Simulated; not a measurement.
# IrO3K, r2SCAN: a self-consistent calculation at fixed positions

Program: an electronic-structure code (development build), plane waves with its own PAW datasets. The cell is a known structure type with other elements put in, at an estimated volume. It was generated, and needn't be a real material.

## Input

Lengths are in Å, energies in eV and positions fractional. Keys for the starting density, mixing and convergence are left out.

```yaml
crystal:
  lattice:
    - [3.94692504, 0.0, 0.0]
    - [0.0, 3.94692504, 0.0]
    - [0.0, 0.0, 3.94692504]
  atoms:
    - { symbol: Ir, position: [0.0, 0.0, 0.0], spin: 4.0 }
    - { symbol: O, position: [0.5, 0.0, 0.0] }
    - { symbol: O, position: [0.0, 0.5, 0.0] }
    - { symbol: O, position: [0.0, 0.0, 0.5] }
    - { symbol: K, position: [0.5, 0.5, 0.5] }
kpoints:
  mp_grid: { grid: [5, 5, 5], shift: [0.5, 0.5, 0.5] }
magnetization:
  spin_polarized: true
scf:
  occupations: { method: fermi_dirac }
hamiltonian:
  pseudopotentials: { kind: paw }
  xc: r2scan
basis:
  ecutwfc: 500
```

## Result

- Free energy: -15194.4249 eV per cell, -3038.8850 eV per atom (its zero depends on the PAW datasets)
- Energy extrapolated to zero smearing: -15194.3755 eV per cell
- Valence electrons: 44
- k-points at the start of the run: 10
- Spin: collinear
- Total spin moment of the cell: about 1.3 μB

Electrons near each atom are the smooth valence density's integral over a sphere (radii in Å: Ir 1.40, O 0.95, K 1.40). The spheres may overlap, only waves up to 11 Å⁻¹ are summed, and the values aren't ionic charges. The spin moments are the program's own, from other spheres that don't overlap.

| Atom | Electrons | Spin moment, μB |
|---|---|---|
| Ir 1 | 16.41 | 0.49 |
| O 2 | 5.73 | 0.18 |
| O 3 | 5.73 | 0.18 |
| O 4 | 5.73 | 0.18 |
| K 5 | 7.93 | 0.00 |

Long-wave Fourier components of the smooth valence density, as its integral over the cell times exp(-iG·r), in electrons:

| h k l | d, Å | Re | Im |
|---|---|---|---|
| 0 0 1 | 3.947 | 10.8 | 0.00 |
| 0 1 0 | 3.947 | 10.8 | 0.00 |
| 1 0 0 | 3.947 | 10.8 | 0.00 |
| 0 1 1 | 2.791 | 9.42 | 0.00 |
| 0 1 -1 | 2.791 | 9.42 | 0.00 |
| 1 0 1 | 2.791 | 9.42 | 0.00 |
| 1 0 -1 | 2.791 | 9.42 | 0.00 |
| 1 1 0 | 2.791 | 9.42 | 0.00 |
| 1 -1 0 | 2.791 | 9.42 | 0.00 |
| 1 1 1 | 2.279 | -7.22 | 0.00 |
| 1 1 -1 | 2.279 | -7.22 | 0.00 |
| 1 -1 1 | 2.279 | -7.22 | 0.00 |
| 1 -1 -1 | 2.279 | -7.22 | 0.00 |
| 0 0 2 | 1.974 | 17.2 | 0.00 |

This state isn't known to be the ground state.
